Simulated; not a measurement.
# Th2Mg4, PBE: a self-consistent calculation at fixed positions

Program: an electronic-structure code (development build), plane waves with its own PAW datasets. The cell is strained, with displaced atoms. It was generated, and needn't be a real material.

## Input

Lengths are in Å, energies in eV and positions fractional. Keys for the starting density, mixing and convergence are left out.

```yaml
crystal:
  lattice:
    - [-0.028158, 4.410589, 4.296239]
    - [4.374287, 0.014333, 4.253748]
    - [4.287665, 4.281477, 0.100955]
  atoms:
    - { symbol: Th, position: [0.004396, 0.999275, 0.002529] }
    - { symbol: Th, position: [0.25655, 0.231096, 0.269227] }
    - { symbol: Mg, position: [0.614451, 0.623495, 0.626449] }
    - { symbol: Mg, position: [0.131227, 0.629176, 0.620888] }
    - { symbol: Mg, position: [0.622229, 0.619404, 0.117922] }
    - { symbol: Mg, position: [0.612253, 0.128297, 0.640381] }
kpoints:
  mp_grid: { grid: [4, 4, 4], shift: [0.5, 0.0, 0.0] }
magnetization:
  spin_polarized: false
scf:
  occupations: { method: fermi_dirac }
  lower_state_search: "off"
hamiltonian:
  pseudopotentials: { kind: paw }
  xc: pbe
basis:
  ecutwfc: 420
```

## Result

- Free energy: -34162.4835 eV per cell, -5693.7472 eV per atom (its zero depends on the PAW datasets)
- Energy extrapolated to zero smearing: -34162.3843 eV per cell
- Valence electrons: 64
- k-points at the start of the run: 32
- Spin: not polarised

Electrons near each atom are the smooth valence density's integral over a sphere (radii in Å: Th 1.40, Mg 1.40). The spheres may overlap, only waves up to 11 Å⁻¹ are summed, and the values aren't ionic charges.

| Atom | Electrons |
|---|---|
| Th 1 | 8.47 |
| Th 2 | 8.48 |
| Mg 3 | 8.97 |
| Mg 4 | 8.98 |
| Mg 5 | 8.97 |
| Mg 6 | 8.98 |

Long-wave Fourier components of the smooth valence density, as its integral over the cell times exp(-iG·r), in electrons:

| h k l | d, Å | Re | Im |
|---|---|---|---|
| 1 0 0 | 5.043 | -5.97 | 2.94 |
| 1 1 1 | 5.002 | -4.39 | -4.46 |
| 0 1 0 | 4.976 | -3.79 | 4.32 |
| 0 0 1 | 4.845 | -4.72 | 5.25 |
| 0 1 1 | 4.344 | 0.31 | -0.15 |
| 1 0 1 | 4.336 | 0.01 | 0.81 |
| 1 1 0 | 4.222 | 1.12 | -0.67 |
| 1 -1 0 | 3.111 | 7.90 | -1.12 |
| 2 1 1 | 3.077 | 7.77 | 0.15 |
| 1 2 1 | 3.050 | 7.55 | 0.50 |
| 1 1 2 | 3.028 | 7.45 | -3.28 |
| 1 0 -1 | 3.006 | 7.25 | 2.69 |
| 0 1 -1 | 2.975 | 7.11 | 0.22 |
| 2 0 1 | 2.650 | 12.5 | 12.2 |

This state isn't known to be the ground state.
